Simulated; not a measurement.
# GaTl2Ge2S6, PBE with spin-orbit coupling: a self-consistent calculation at fixed positions

Program: an electronic-structure code (development build), plane waves with its own PAW datasets. The cell is a known structure type with other elements put in, at an estimated volume. It was generated, and needn't be a real material.

## Input

Lengths are in Å, energies in eV and positions fractional. Keys for the starting density, mixing and convergence are left out.

```yaml
crystal:
  lattice:
    - [6.643095, 0.0, 0.0]
    - [-3.321547, 5.753089, 0.0]
    - [0.0, 0.0, 7.124421]
  atoms:
    - { symbol: Ga, position: [0.0, 0.0, 0.0] }
    - { symbol: Tl, position: [0.33333, 0.66667, 0.3823] }
    - { symbol: Tl, position: [0.66667, 0.33333, 0.6177] }
    - { symbol: Ge, position: [0.33333, 0.66667, 0.9266] }
    - { symbol: Ge, position: [0.66667, 0.33333, 0.0734] }
    - { symbol: S, position: [0.2051, 0.3346, 0.7684] }
    - { symbol: S, position: [0.6654, 0.8705, 0.7684] }
    - { symbol: S, position: [0.1295, 0.7949, 0.7684] }
    - { symbol: S, position: [0.7949, 0.6654, 0.2316] }
    - { symbol: S, position: [0.3346, 0.1295, 0.2316] }
    - { symbol: S, position: [0.8705, 0.2051, 0.2316] }
kpoints:
  mp_grid: { grid: [3, 3, 3], shift: [0.0, 0.0, 0.5] }
magnetization:
  noncollinear: true
  spin_orbit: true
scf:
  occupations: { method: gaussian, width: 0.085 }
hamiltonian:
  pseudopotentials: { kind: paw_fr }
  xc: pbe
basis:
  ecutwfc: 420
```

## Result

- Free energy: -40747.0207 eV per cell, -3704.2746 eV per atom (its zero depends on the PAW datasets)
- Energy extrapolated to zero smearing: -40747.0096 eV per cell
- Valence electrons: 103
- k-points at the start of the run: 8
- Spin: spinor wavefunctions, with every site's spin moment under 0.01 μB

Electrons near each atom are the smooth valence density's integral over a sphere (radii in Å: Ga 1.40, Tl 1.40, Ge 1.40, S 1.32). The spheres may overlap, only waves up to 11 Å⁻¹ are summed, and the values aren't ionic charges.

| Atom | Electrons |
|---|---|
| Ga 1 | 11.86 |
| Tl 2 | 11.13 |
| Tl 3 | 11.13 |
| Ge 4 | 13.14 |
| Ge 5 | 13.14 |
| S 6 | 5.26 |
| S 7 | 5.26 |
| S 8 | 5.26 |
| S 9 | 5.26 |
| S 10 | 5.26 |
| S 11 | 5.26 |

Long-wave Fourier components of the smooth valence density, as its integral over the cell times exp(-iG·r), in electrons:

| h k l | d, Å | Re | Im |
|---|---|---|---|
| 0 0 1 | 7.124 | 21.7 | 0.00 |
| 0 1 0 | 5.753 | -7.09 | 0.00 |
| 1 -1 0 | 5.753 | -7.09 | 0.00 |
| 1 0 0 | 5.753 | -7.09 | 0.00 |
| 0 1 1 | 4.476 | 3.27 | 0.00 |
| 0 1 -1 | 4.476 | 12.4 | 0.00 |
| 1 0 1 | 4.476 | 12.4 | 0.00 |
| 1 0 -1 | 4.476 | 3.27 | 0.00 |
| 1 -1 1 | 4.476 | 3.27 | 0.00 |
| 1 -1 -1 | 4.476 | 12.4 | 0.00 |
| 0 0 2 | 3.562 | 4.23 | 0.00 |
| 1 -2 0 | 3.321 | 38.4 | 0.00 |
| 1 1 0 | 3.321 | 38.4 | 0.00 |
| 2 -1 0 | 3.321 | 38.4 | 0.00 |

This state isn't known to be the ground state.
